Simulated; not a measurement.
# Ca2I4, BLYP with spin-orbit coupling: a self-consistent calculation at fixed positions

Program: an electronic-structure code (development build), plane waves with its own PAW datasets. The cell is strained, with displaced atoms. It was generated, and needn't be a real material.

## Input

Lengths are in Å, energies in eV and positions fractional. Keys for the starting density, mixing and convergence are left out.

```yaml
crystal:
  lattice:
    - [6.724967, 3.901301, 0.014256]
    - [-2.227122, 3.876128, -0.015366]
    - [0.02301, -0.01428, 6.969797]
  atoms:
    - { symbol: Ca, position: [0.993081, 0.992325, 0.985187] }
    - { symbol: Ca, position: [0.482089, 0.46329, 0.960712] }
    - { symbol: I, position: [0.210615, 0.463377, 0.2279] }
    - { symbol: I, position: [0.734215, 0.00244, 0.232199] }
    - { symbol: I, position: [0.345044, 0.009812, 0.717728] }
    - { symbol: I, position: [0.850686, 0.503829, 0.776695] }
kpoints:
  mp_grid: { grid: [3, 4, 3], shift: [0.5, 0.0, 0.0] }
magnetization:
  noncollinear: true
  spin_orbit: true
scf:
  occupations: { method: fermi_dirac, width: 0.0733 }
hamiltonian:
  pseudopotentials: { kind: paw_fr }
  xc: blyp
basis:
  ecutwfc: 420
```

## Result

- Free energy: -33789.6783 eV per cell, -5631.6130 eV per atom (its zero depends on the PAW datasets)
- Energy extrapolated to zero smearing: -33789.6783 eV per cell
- Valence electrons: 88
- k-points at the start of the run: 19
- Spin: spinor wavefunctions, with every site's spin moment under 0.01 μB

Electrons near each atom are the smooth valence density's integral over a sphere (radii in Å: Ca 1.40, I 1.40). The spheres may overlap, only waves up to 11 Å⁻¹ are summed, and the values aren't ionic charges.

| Atom | Electrons |
|---|---|
| Ca 1 | 8.59 |
| Ca 2 | 8.47 |
| I 3 | 15.19 |
| I 4 | 15.21 |
| I 5 | 15.19 |
| I 6 | 15.24 |

Long-wave Fourier components of the smooth valence density, as its integral over the cell times exp(-iG·r), in electrons:

| h k l | d, Å | Re | Im |
|---|---|---|---|
| 1 0 0 | 7.775 | 2.81 | -0.49 |
| 0 0 1 | 6.970 | 20.1 | 2.53 |
| 1 0 1 | 5.199 | 4.42 | 0.65 |
| 1 0 -1 | 5.180 | 2.77 | 6.12 |
| 0 1 0 | 4.470 | 0.53 | -5.05 |
| 2 0 0 | 3.887 | -17.9 | 17.1 |
| 1 1 0 | 3.882 | -8.70 | 6.61 |
| 1 -1 0 | 3.868 | -1.51 | 3.03 |
| 0 1 -1 | 3.775 | -2.22 | 0.02 |
| 0 1 1 | 3.751 | -6.44 | -2.78 |
| 0 0 2 | 3.485 | -31.6 | -2.25 |
| 2 0 1 | 3.400 | -19.1 | 16.1 |
| 1 1 -1 | 3.398 | -26.8 | 11.1 |
| 1 -1 1 | 3.393 | 52.9 | -5.91 |

This state isn't known to be the ground state.
